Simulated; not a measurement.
# Ni2Mn6N2, a composed functional: a self-consistent calculation at fixed positions

Program: an electronic-structure code (development build), plane waves with its own PAW datasets. The cell is a slab in vacuum. It was generated, and needn't be a real material.

## Input

Lengths are in Å, energies in eV and positions fractional. Keys for the starting density, mixing and convergence are left out.

```yaml
crystal:
  lattice:
    - [3.860658, 0.0, 0.0]
    - [-0.090747, 3.833618, 0.0]
    - [0.0, 0.0, 17.133008]
  atoms:
    - { symbol: Ni, position: [0.041192, 0.038559, 0.047943], spin: 2.0 }
    - { symbol: Ni, position: [0.01697, 0.040545, 0.284999], spin: 2.0 }
    - { symbol: Mn, position: [0.510059, 0.573438, 0.050781], spin: 4.5 }
    - { symbol: Mn, position: [0.492742, 0.533111, 0.284432], spin: 4.5 }
    - { symbol: Mn, position: [0.039584, 0.515532, 0.171618], spin: 4.5 }
    - { symbol: Mn, position: [0.016935, 0.502078, 0.38965], spin: 4.5 }
    - { symbol: Mn, position: [0.480351, 0.004397, 0.163109], spin: 4.5 }
    - { symbol: Mn, position: [0.435215, 0.002834, 0.390737], spin: 4.5 }
    - { symbol: "N", position: [0.487907, 0.478119, 0.16323], spin: 0.0 }
    - { symbol: "N", position: [0.556196, 0.490246, 0.388155], spin: 0.0 }
kpoints:
  mp_grid: { grid: [5, 5, 1], shift: [0.0, 0.5, 0.0] }
magnetization:
  spin_polarized: true
scf:
  occupations: { method: cold, width: 0.2165 }
hamiltonian:
  pseudopotentials: { kind: paw }
  xc: { exchange: r2scan, correlation: pbesol }
basis:
  ecutwfc: 500
```

## Result

- Free energy: -35917.9310 eV per cell, -3591.7931 eV per atom (its zero depends on the PAW datasets)
- Energy extrapolated to zero smearing: -35917.9339 eV per cell
- Valence electrons: 136
- k-points at the start of the run: 13
- Spin: collinear
- Total spin moment of the cell: about 2.2 μB

Electrons near each atom are the smooth valence density's integral over a sphere (radii in Å: Ni 1.38, Mn 1.40, N 1.02). The spheres may overlap, only waves up to 11 Å⁻¹ are summed, and the values aren't ionic charges. The spin moments are the program's own, from other spheres that don't overlap.

| Atom | Electrons | Spin moment, μB |
|---|---|---|
| Ni 1 | 17.36 | 0.70 |
| Ni 2 | 17.74 | -0.30 |
| Mn 3 | 14.29 | 3.59 |
| Mn 4 | 15.08 | -2.72 |
| Mn 5 | 15.06 | 2.88 |
| Mn 6 | 15.01 | -2.83 |
| Mn 7 | 15.02 | -2.88 |
| Mn 8 | 14.76 | 3.23 |
| N 9 | 5.38 | 0.01 |
| N 10 | 5.29 | 0.02 |

Long-wave Fourier components of the smooth valence density, as the integral over the cell of the density times exp(-iG·r), in electrons:

| h k l | d, Å | Re | Im |
|---|---|---|---|
| 0 0 1 | 17.133 | 14.7 | -93.7 |
| 0 0 2 | 8.566 | -13.4 | -0.99 |
| 0 0 3 | 5.711 | 20.2 | -27.4 |
| 0 0 4 | 4.283 | -14.0 | -12.5 |
| 1 0 0 | 3.860 | -0.88 | -14.5 |
| 0 1 0 | 3.834 | -0.53 | 0.23 |
| 1 0 1 | 3.765 | -8.42 | -0.19 |
| 1 0 -1 | 3.765 | 11.4 | -2.50 |
| 0 1 1 | 3.741 | 4.15 | 4.19 |
| 0 1 -1 | 3.741 | 5.55 | 0.07 |
| 1 0 2 | 3.519 | -0.43 | 2.59 |
| 1 0 -2 | 3.519 | 0.36 | -0.85 |
| 0 1 2 | 3.499 | 5.13 | 0.33 |
| 0 1 -2 | 3.499 | 1.00 | 3.88 |

This state isn't known to be the ground state.
